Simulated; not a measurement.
# In2Li2O4, PBE: a self-consistent calculation at fixed positions

Program: an electronic-structure code (development build), plane waves with its own PAW datasets. The cell is disordered. It was generated, and needn't be a real material.

## Input

Lengths are in Å, energies in eV and positions fractional. Keys for the starting density, mixing and convergence are left out.

```yaml
crystal:
  lattice:
    - [4.573813, -0.601264, -0.173083]
    - [0.700081, 4.769402, -0.663704]
    - [0.553353, -0.046927, 4.181369]
  atoms:
    - { symbol: In, position: [0.947654, 0.809129, 0.130077] }
    - { symbol: In, position: [0.490556, 0.468147, 0.018065] }
    - { symbol: Li, position: [0.622044, 0.933078, 0.688811] }
    - { symbol: Li, position: [0.153614, 0.545277, 0.567209] }
    - { symbol: O, position: [0.386047, 0.956932, 0.277097] }
    - { symbol: O, position: [0.084123, 0.109281, 0.525277] }
    - { symbol: O, position: [0.561516, 0.30814, 0.481105] }
    - { symbol: O, position: [0.941602, 0.285029, 0.893353] }
kpoints:
  mp_grid: { grid: [4, 4, 4], shift: [0.0, 0.0, 0.0] }
magnetization:
  spin_polarized: false
scf:
  occupations: { method: fermi_dirac }
  lower_state_search: "off"
hamiltonian:
  pseudopotentials: { kind: paw }
  xc: pbe
basis:
  ecutwfc: 420
```

## Result

- Free energy: -13866.9033 eV per cell, -1733.3629 eV per atom (its zero depends on the PAW datasets)
- Energy extrapolated to zero smearing: -13866.8768 eV per cell
- Valence electrons: 56
- k-points at the start of the run: 36
- Spin: not polarised

Electrons near each atom are the smooth valence density's integral over a sphere (radii in Å: In 1.40, Li 1.40, O 0.95). The spheres may overlap, only waves up to 11 Å⁻¹ are summed, and the values aren't ionic charges.

| Atom | Electrons |
|---|---|
| In 1 | 11.57 |
| In 2 | 11.50 |
| Li 3 | 2.95 |
| Li 4 | 3.09 |
| O 5 | 5.49 |
| O 6 | 5.47 |
| O 7 | 5.51 |
| O 8 | 5.52 |

Long-wave Fourier components of the smooth valence density, as the integral over the cell of the density times exp(-iG·r), in electrons:

| h k l | d, Å | Re | Im |
|---|---|---|---|
| 0 1 0 | 4.824 | -0.25 | -3.21 |
| 1 0 0 | 4.593 | -0.26 | 0.18 |
| 0 0 1 | 4.164 | 6.01 | -6.74 |
| 1 1 0 | 3.382 | 8.85 | 3.30 |
| 0 1 -1 | 3.376 | -16.9 | 11.2 |
| 1 -1 0 | 3.274 | 8.63 | -6.28 |
| 1 0 1 | 3.247 | -0.95 | 6.38 |
| 0 1 1 | 2.967 | 0.10 | 1.59 |
| 1 0 -1 | 2.945 | 3.27 | 2.52 |
| 1 -1 1 | 2.797 | -4.07 | -1.98 |
| 1 1 -1 | 2.650 | 0.44 | 2.96 |
| 1 1 1 | 2.601 | 8.04 | 2.35 |
| 0 2 0 | 2.412 | 1.37 | 9.26 |
| 1 -1 -1 | 2.397 | 14.5 | 2.25 |

This state isn't known to be the ground state.
